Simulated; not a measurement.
# WBr2O2, r2SCAN: a self-consistent calculation at fixed positions

Program: an electronic-structure code (development build), plane waves with its own PAW datasets. The cell is a known structure type with other elements put in, at an estimated volume. It was generated, and needn't be a real material.

## Input

Lengths are in Å, energies in eV and positions fractional. Keys for the starting density, mixing and convergence are left out.

```yaml
crystal:
  lattice:
    - [0.0, 3.629579, 0.0]
    - [3.484114, 0.0, 0.0]
    - [1.742057, 1.81479, -7.727949]
  atoms:
    - { symbol: W, position: [0.0, 0.0, 0.0] }
    - { symbol: Br, position: [0.16072, 0.16072, 0.67856] }
    - { symbol: Br, position: [0.83928, 0.83928, 0.32144] }
    - { symbol: O, position: [0.5, 0.0, 0.0] }
    - { symbol: O, position: [0.0, 0.5, 0.0] }
kpoints:
  mp_grid: { grid: [5, 5, 3], shift: [0.5, 0.5, 0.5] }
magnetization:
  spin_polarized: false
scf:
  occupations: { method: fermi_dirac }
  lower_state_search: "off"
hamiltonian:
  pseudopotentials: { kind: paw }
  xc: r2scan
basis:
  ecutwfc: 500
```

## Result

- Free energy: -17121.4193 eV per cell, -3424.2839 eV per atom (its zero depends on the PAW datasets)
- Energy extrapolated to zero smearing: -17121.4187 eV per cell
- Valence electrons: 40
- k-points at the start of the run: 38
- Spin: not polarised

Electrons near each atom are the smooth valence density's integral over a sphere (radii in Å: W 1.40, Br 1.40, O 0.95). The spheres may overlap, only waves up to 11 Å⁻¹ are summed, and the values aren't ionic charges.

| Atom | Electrons |
|---|---|
| W 1 | 14.30 |
| Br 2 | 6.10 |
| Br 3 | 6.10 |
| O 4 | 5.98 |
| O 5 | 6.13 |

Long-wave Fourier components of the smooth valence density, as the integral over the cell of the density times exp(-iG·r), in electrons:

| h k l | d, Å | Re | Im |
|---|---|---|---|
| 0 0 1 | 7.728 | 18.5 | 0.00 |
| 0 0 2 | 3.864 | 13.8 | 0.00 |
| 1 0 0 | 3.534 | 12.3 | 0.00 |
| 1 0 1 | 3.534 | 12.3 | 0.00 |
| 0 1 0 | 3.399 | 11.8 | 0.00 |
| 0 1 1 | 3.399 | 11.8 | 0.00 |
| 1 0 2 | 2.967 | 1.54 | 0.00 |
| 1 0 -1 | 2.967 | 1.54 | 0.00 |
| 0 1 2 | 2.886 | 1.60 | 0.00 |
| 0 1 -1 | 2.886 | 1.60 | 0.00 |
| 0 0 3 | 2.576 | 18.0 | 0.00 |
| 1 1 1 | 2.514 | 1.66 | 0.00 |
| 1 -1 0 | 2.514 | 1.66 | 0.00 |
| 1 1 0 | 2.390 | -3.51 | 0.00 |

This state isn't known to be the ground state.
